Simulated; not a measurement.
# Ta2S6, LDA with spin-orbit coupling: a self-consistent calculation at fixed positions

Program: an electronic-structure code (development build), plane waves with its own PAW datasets. The cell is a known structure type with other elements put in, then strained and with its atoms displaced. It was generated, and needn't be a real material.

## Input

Lengths are in Å, energies in eV and positions fractional. Keys for the starting density, mixing and convergence are left out.

```yaml
crystal:
  lattice:
    - [1.632036, 2.800389, 0.091284]
    - [-1.690589, 2.834195, 0.043715]
    - [0.250882, 0.411072, 16.982218]
  atoms:
    - { symbol: Ta, position: [0.381071, 0.314688, 0.248187] }
    - { symbol: Ta, position: [0.667494, 0.644527, 0.757068] }
    - { symbol: S, position: [0.945969, 0.019317, 0.161004] }
    - { symbol: S, position: [0.972739, 0.983525, 0.656658] }
    - { symbol: S, position: [0.085601, 0.968609, 0.355326] }
    - { symbol: S, position: [0.990265, 0.968867, 0.836343] }
    - { symbol: S, position: [0.99062, 0.073862, 0.003577] }
    - { symbol: S, position: [0.003686, 0.008562, 0.505378] }
kpoints:
  mp_grid: { grid: [6, 6, 1], shift: [0.0, 0.0, 0.0] }
magnetization:
  noncollinear: true
  spin_orbit: true
scf:
  occupations: { method: cold, width: 0.0176 }
hamiltonian:
  pseudopotentials: { kind: paw_fr }
  xc: lda
basis:
  ecutwfc: 420
```

## Result

- Free energy: -24627.7708 eV per cell, -3078.4713 eV per atom (its zero depends on the PAW datasets)
- Energy extrapolated to zero smearing: -24627.7707 eV per cell
- Valence electrons: 62
- k-points at the start of the run: 20
- Spin: spinor wavefunctions, with every site's spin moment under 0.01 μB

Electrons near each atom are the smooth valence density's integral over a sphere (radii in Å: Ta 1.40, S 1.32). The spheres may overlap, only waves up to 11 Å⁻¹ are summed, and the values aren't ionic charges.

| Atom | Electrons |
|---|---|
| Ta 1 | 11.48 |
| Ta 2 | 11.61 |
| S 3 | 5.63 |
| S 4 | 5.35 |
| S 5 | 5.26 |
| S 6 | 5.69 |
| S 7 | 4.77 |
| S 8 | 4.81 |

Long-wave Fourier components of the smooth valence density, as its integral over the cell times exp(-iG·r), in electrons:

| h k l | d, Å | Re | Im |
|---|---|---|---|
| 0 0 1 | 16.962 | 0.00 | 0.37 |
| 0 0 2 | 8.481 | -20.9 | 0.36 |
| 0 0 3 | 5.654 | -2.14 | -1.02 |
| 0 0 4 | 4.240 | 14.8 | -1.27 |
| 0 0 5 | 3.392 | 4.31 | 0.17 |
| 0 1 0 | 2.888 | 7.45 | -1.04 |
| 0 1 -1 | 2.847 | 10.4 | 0.15 |
| 0 1 1 | 2.846 | -11.7 | -2.24 |
| 1 0 0 | 2.833 | 5.58 | 1.41 |
| 0 0 6 | 2.827 | 1.08 | -0.27 |
| 1 0 1 | 2.818 | -10.4 | 3.30 |
| 1 1 0 | 2.814 | 8.59 | 0.04 |
| 1 1 1 | 2.798 | 9.63 | -0.29 |
| 1 0 -1 | 2.772 | 9.58 | -0.59 |

This state isn't known to be the ground state.
